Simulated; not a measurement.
# Ca6Ge2O2, r2SCAN with spin-orbit coupling: a self-consistent calculation at fixed positions

Program: an electronic-structure code (development build), plane waves with its own PAW datasets. The cell is a known structure type with other elements put in, at an estimated volume. It was generated, and needn't be a real material.

## Input

Lengths are in Å, energies in eV and positions fractional. Keys for the starting density, mixing and convergence are left out.

```yaml
crystal:
  lattice:
    - [0.0, 6.738512, 0.0]
    - [6.738512, 0.0, 0.0]
    - [3.369256, 3.369256, -4.764931]
  atoms:
    - { symbol: Ca, position: [0.25, 0.2318, 0.5] }
    - { symbol: Ca, position: [0.75, 0.7682, 0.5] }
    - { symbol: Ca, position: [0.26433, 0.26433, 0.97134] }
    - { symbol: Ca, position: [0.23567, 0.73567, 0.02866] }
    - { symbol: Ca, position: [0.73567, 0.73567, 0.02866] }
    - { symbol: Ca, position: [0.76433, 0.26433, 0.97134] }
    - { symbol: Ge, position: [0.25, 0.7613, 0.5] }
    - { symbol: Ge, position: [0.75, 0.2387, 0.5] }
    - { symbol: O, position: [0.0, 0.0, 0.0] }
    - { symbol: O, position: [0.5, 0.5, 0.0] }
kpoints:
  mp_grid: { grid: [3, 3, 4], shift: [0.5, 0.5, 0.0] }
magnetization:
  noncollinear: true
  spin_orbit: true
scf:
  occupations: { method: fermi_dirac }
hamiltonian:
  pseudopotentials: { kind: paw_fr }
  xc: r2scan
basis:
  ecutwfc: 500
```

## Result

- Free energy: -20676.1045 eV per cell, -2067.6104 eV per atom (its zero depends on the PAW datasets)
- Energy extrapolated to zero smearing: -20676.1028 eV per cell
- Valence electrons: 100
- k-points at the start of the run: 19
- Spin: spinor wavefunctions, with every site's spin moment under 0.01 μB

Electrons near each atom are the smooth valence density's integral over a sphere (radii in Å: Ca 1.40, Ge 1.40, O 0.95). The spheres may overlap, only waves up to 11 Å⁻¹ are summed, and the values aren't ionic charges.

| Atom | Electrons |
|---|---|
| Ca 1 | 8.50 |
| Ca 2 | 8.50 |
| Ca 3 | 8.48 |
| Ca 4 | 8.48 |
| Ca 5 | 8.48 |
| Ca 6 | 8.48 |
| Ge 7 | 12.90 |
| Ge 8 | 12.90 |
| O 9 | 5.69 |
| O 10 | 5.69 |

Long-wave Fourier components of the smooth valence density, as its integral over the cell times exp(-iG·r), in electrons:

| h k l | d, Å | Re | Im |
|---|---|---|---|
| 0 1 0 | 5.502 | 0.72 | 0.00 |
| 0 1 1 | 5.502 | -0.72 | 0.00 |
| 0 0 1 | 4.765 | 1.33 | 0.00 |
| 1 1 1 | 4.765 | 1.79 | 0.00 |
| 1 -1 0 | 4.765 | 1.79 | 0.00 |
| 1 1 0 | 3.369 | 18.3 | 0.00 |
| 1 1 2 | 3.369 | 18.3 | 0.00 |
| 1 -1 1 | 3.369 | 18.3 | 0.00 |
| 1 -1 -1 | 3.369 | 18.3 | 0.00 |
| 0 2 1 | 3.369 | 17.8 | 0.00 |
| 2 0 1 | 3.369 | 18.3 | 0.00 |
| 0 1 2 | 2.873 | 8.31 | 0.00 |
| 0 1 -1 | 2.873 | -8.31 | 0.00 |
| 1 2 1 | 2.873 | -0.20 | 0.00 |

This state isn't known to be the ground state.
